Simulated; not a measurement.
# Ba2Co2S4, PBE with spin-orbit coupling: a self-consistent calculation at fixed positions

Program: an electronic-structure code (development build), plane waves with its own PAW datasets. The cell matches entry 2010018 of the Crystallography Open Database, at 0.989 times its volume per atom.

## Input

Lengths are in Å, energies in eV and positions fractional. Keys for the starting density, mixing and convergence are left out.

```yaml
crystal:
  lattice:
    - [4.556751, 0.0, 0.0]
    - [0.0, 8.905244, 0.0]
    - [-0.034178, 0.0, 4.553632]
  atoms:
    - { symbol: Ba, position: [0.75, 0.1976, 0.75] }
    - { symbol: Ba, position: [0.25, 0.8024, 0.25] }
    - { symbol: Co, position: [0.75, 0.5938, 0.75], spin: 3, spin_axis: [-0.00751, 0.0, 0.99997] }
    - { symbol: Co, position: [0.25, 0.4062, 0.25], spin: -3, spin_axis: [-0.00751, 0.0, 0.99997] }
    - { symbol: S, position: [0.75, 0.849, 0.75] }
    - { symbol: S, position: [0.25, 0.151, 0.25] }
    - { symbol: S, position: [0.75, 0.5, 0.25] }
    - { symbol: S, position: [0.25, 0.5, 0.75] }
kpoints:
  mp_grid: { grid: [4, 2, 4], shift: [0.5, 0.0, 0.0] }
magnetization:
  noncollinear: true
  spin_orbit: true
scf:
  occupations: { method: cold, width: 0.051 }
hamiltonian:
  pseudopotentials: { kind: paw_fr }
  xc: pbe
basis:
  ecutwfc: 420
```

## Result

- Free energy: -25778.7612 eV per cell, -3222.3451 eV per atom (its zero depends on the PAW datasets)
- Energy extrapolated to zero smearing: -25778.7599 eV per cell
- Valence electrons: 78
- k-points at the start of the run: 32
- Spin: spinor wavefunctions
- Total spin moment of the cell: about (0.0, 0.0, 0.0) μB

Electrons near each atom are the smooth valence density's integral over a sphere (radii in Å: Ba 1.40, Co 1.39, S 1.32). The spheres may overlap, only waves up to 11 Å⁻¹ are summed, and the values aren't ionic charges. The spin moments are the program's own, under a smooth weight round each atom that overlaps its neighbours', so an atom can show some of a neighbour's spin and they needn't add up to the total.

| Atom | Electrons | Spin moment (x, y, z), μB |
|---|---|---|
| Ba 1 | 7.36 | 0.00, 0.00, 0.01 |
| Ba 2 | 7.36 | 0.00, 0.00, -0.01 |
| Co 3 | 16.58 | -0.01, 0.00, 1.50 |
| Co 4 | 16.58 | 0.01, 0.00, -1.50 |
| S 5 | 5.36 | 0.00, 0.00, 0.09 |
| S 6 | 5.36 | 0.00, 0.00, -0.09 |
| S 7 | 5.36 | 0.00, 0.00, 0.00 |
| S 8 | 5.36 | 0.00, 0.00, 0.00 |

Long-wave Fourier components of the smooth valence density, as its integral over the cell times exp(-iG·r), in electrons:

| h k l | d, Å | Re | Im |
|---|---|---|---|
| 0 1 0 | 8.905 | -26.0 | 0.00 |
| 0 2 0 | 4.453 | 7.51 | 0.00 |
| 1 1 0 | 4.056 | -12.3 | 0.00 |
| 1 -1 0 | 4.056 | 12.3 | 0.00 |
| 0 1 1 | 4.054 | -12.2 | 0.00 |
| 0 1 -1 | 4.054 | 12.2 | 0.00 |
| 1 0 -1 | 3.233 | 33.9 | 0.00 |
| 1 0 1 | 3.209 | -33.7 | 0.00 |
| 1 2 0 | 3.185 | 22.9 | 0.00 |
| 1 -2 0 | 3.185 | -22.9 | 0.00 |
| 0 2 1 | 3.184 | 22.9 | 0.00 |
| 0 2 -1 | 3.184 | -22.9 | 0.00 |
| 1 1 -1 | 3.039 | -10.2 | 0.00 |
| 1 -1 -1 | 3.039 | -10.2 | 0.00 |

This state isn't known to be the ground state.
